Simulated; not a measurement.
# Pb2Ni3S2, r2SCAN: a self-consistent calculation at fixed positions

Program: an electronic-structure code (development build), plane waves with its own PAW datasets. The cell is strained, with displaced atoms. It was generated, and needn't be a real material.

## Input

Lengths are in Å, energies in eV and positions fractional. Keys for the starting density, mixing and convergence are left out.

```yaml
crystal:
  lattice:
    - [2.727321, -1.540226, -4.503132]
    - [0.036356, 3.134793, -4.500078]
    - [2.74317, 1.591356, 4.49476]
  atoms:
    - { symbol: Pb, position: [0.056805, 0.038447, 0.044879] }
    - { symbol: Pb, position: [0.524501, 0.473846, 0.481154] }
    - { symbol: Ni, position: [0.45827, 0.004188, 0.486667] }
    - { symbol: Ni, position: [0.964966, 0.565198, 0.570863] }
    - { symbol: Ni, position: [0.965048, 0.012543, 0.465918] }
    - { symbol: S, position: [0.32703, 0.236276, 0.821435] }
    - { symbol: S, position: [0.693131, 0.709811, 0.099866] }
kpoints:
  mp_grid: { grid: [4, 4, 4], shift: [0.0, 0.5, 0.5] }
magnetization:
  spin_polarized: false
scf:
  occupations: { method: fermi_dirac }
  lower_state_search: "off"
hamiltonian:
  pseudopotentials: { kind: paw }
  xc: r2scan
basis:
  ecutwfc: 500
```

## Result

- Free energy: -43189.3836 eV per cell, -6169.9119 eV per atom (its zero depends on the PAW datasets)
- Energy extrapolated to zero smearing: -43189.3300 eV per cell
- Valence electrons: 94
- k-points at the start of the run: 32
- Spin: not polarised

Electrons near each atom are the smooth valence density's integral over a sphere (radii in Å: Pb 1.40, Ni 1.38, S 1.32). The spheres may overlap, only waves up to 11 Å⁻¹ are summed, and the values aren't ionic charges.

| Atom | Electrons |
|---|---|
| Pb 1 | 12.14 |
| Pb 2 | 12.17 |
| Ni 3 | 18.49 |
| Ni 4 | 17.79 |
| Ni 5 | 17.89 |
| S 6 | 5.84 |
| S 7 | 5.38 |

Long-wave Fourier components of the smooth valence density, as its integral over the cell times exp(-iG·r), in electrons:

| h k l | d, Å | Re | Im |
|---|---|---|---|
| 1 1 -1 | 4.499 | 13.1 | 5.70 |
| 0 0 1 | 4.491 | -40.5 | -0.61 |
| 0 1 0 | 4.439 | 16.1 | 0.42 |
| 1 0 0 | 4.433 | 11.6 | 1.01 |
| 1 1 0 | 3.899 | -3.91 | -4.41 |
| 1 0 -1 | 3.856 | -0.54 | -7.75 |
| 0 1 -1 | 3.847 | -1.74 | 7.85 |
| 1 1 -2 | 2.751 | 5.51 | -16.0 |
| 2 1 -1 | 2.742 | 2.73 | -8.06 |
| 1 2 -1 | 2.742 | 3.98 | 2.54 |
| 0 1 1 | 2.741 | -2.21 | -12.5 |
| 1 0 1 | 2.735 | 1.78 | -2.04 |
| 1 -1 0 | 2.697 | 6.26 | -11.3 |
| 2 2 -1 | 2.352 | -37.7 | -10.0 |

This state isn't known to be the ground state.
